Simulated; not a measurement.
# Mn3Nb, a composed functional: a self-consistent calculation at fixed positions

Program: an electronic-structure code (development build), plane waves with its own PAW datasets. The cell is a known structure type with other elements put in, at an estimated volume. It was generated, and needn't be a real material.

## Input

Lengths are in Å, energies in eV and positions fractional. Keys for the starting density, mixing and convergence are left out.

```yaml
crystal:
  lattice:
    - [0.0, 3.48840867, 0.0]
    - [3.48840867, 0.0, 0.0]
    - [1.74420384, 1.74420384, -4.00293297]
  atoms:
    - { symbol: Mn, position: [0.5, 0.5, 0.0], spin: 4.5 }
    - { symbol: Mn, position: [0.75, 0.25, 0.5], spin: -4.5 }
    - { symbol: Mn, position: [0.25, 0.75, 0.5], spin: 4.5 }
    - { symbol: Nb, position: [0.0, 0.0, 0.0], spin: -1.0 }
kpoints:
  mp_grid: { grid: [3, 3, 3], shift: [0, 0, 0] }
magnetization:
  spin_polarized: true
scf:
  occupations: { method: fermi_dirac }
hamiltonian:
  pseudopotentials: { kind: paw }
  xc: { preset: r2scan0, exx: 0.082 }
basis:
  ecutwfc: 500
```

## Result

The hybrid ran on the mesh above. Its free energy and density were then corrected to a 6×6×5 mesh, by adding the change that an r2SCAN run showed between the two meshes.

- Free energy: -16271.6161 eV per cell, -4067.9040 eV per atom (its zero depends on the PAW datasets)
- Valence electrons: 58
- k-points at the start of the run: 6
- Spin: collinear
- Total spin moment of the cell: about 1.4 μB

Electrons near each atom are the smooth valence density's integral over a sphere (radii in Å: Mn 1.40, Nb 1.40). The spheres may overlap, only waves up to 11 Å⁻¹ are summed, and the values aren't ionic charges. The spin moments are the program's own, from other spheres that don't overlap.

| Atom | Electrons | Spin moment, μB |
|---|---|---|
| Mn 1 | 15.27 | 2.15 |
| Mn 2 | 15.02 | -3.27 |
| Mn 3 | 15.04 | 3.14 |
| Nb 4 | 11.95 | -0.45 |

Long-wave Fourier components of the smooth valence density, as its integral over the cell times exp(-iG·r), in electrons:

| h k l | d, Å | Re | Im |
|---|---|---|---|
| 0 0 1 | 4.003 | -3.09 | 0.00 |
| 0 1 0 | 3.198 | -3.56 | 0.02 |
| 0 1 1 | 3.198 | -3.56 | -0.02 |
| 1 0 0 | 3.198 | -3.56 | -0.02 |
| 1 0 1 | 3.198 | -3.56 | 0.02 |
| 1 1 1 | 2.467 | -3.76 | 0.00 |
| 1 -1 0 | 2.467 | -3.76 | 0.00 |
| 0 1 2 | 2.119 | -3.78 | -0.03 |
| 0 1 -1 | 2.119 | -3.78 | 0.03 |
| 1 0 2 | 2.119 | -3.78 | 0.03 |
| 1 0 -1 | 2.119 | -3.78 | -0.03 |
| 1 1 0 | 2.100 | 27.5 | 0.00 |
| 1 -1 1 | 2.100 | 27.5 | 0.00 |
| 1 -1 -1 | 2.100 | 27.5 | 0.00 |

This state isn't known to be the ground state.
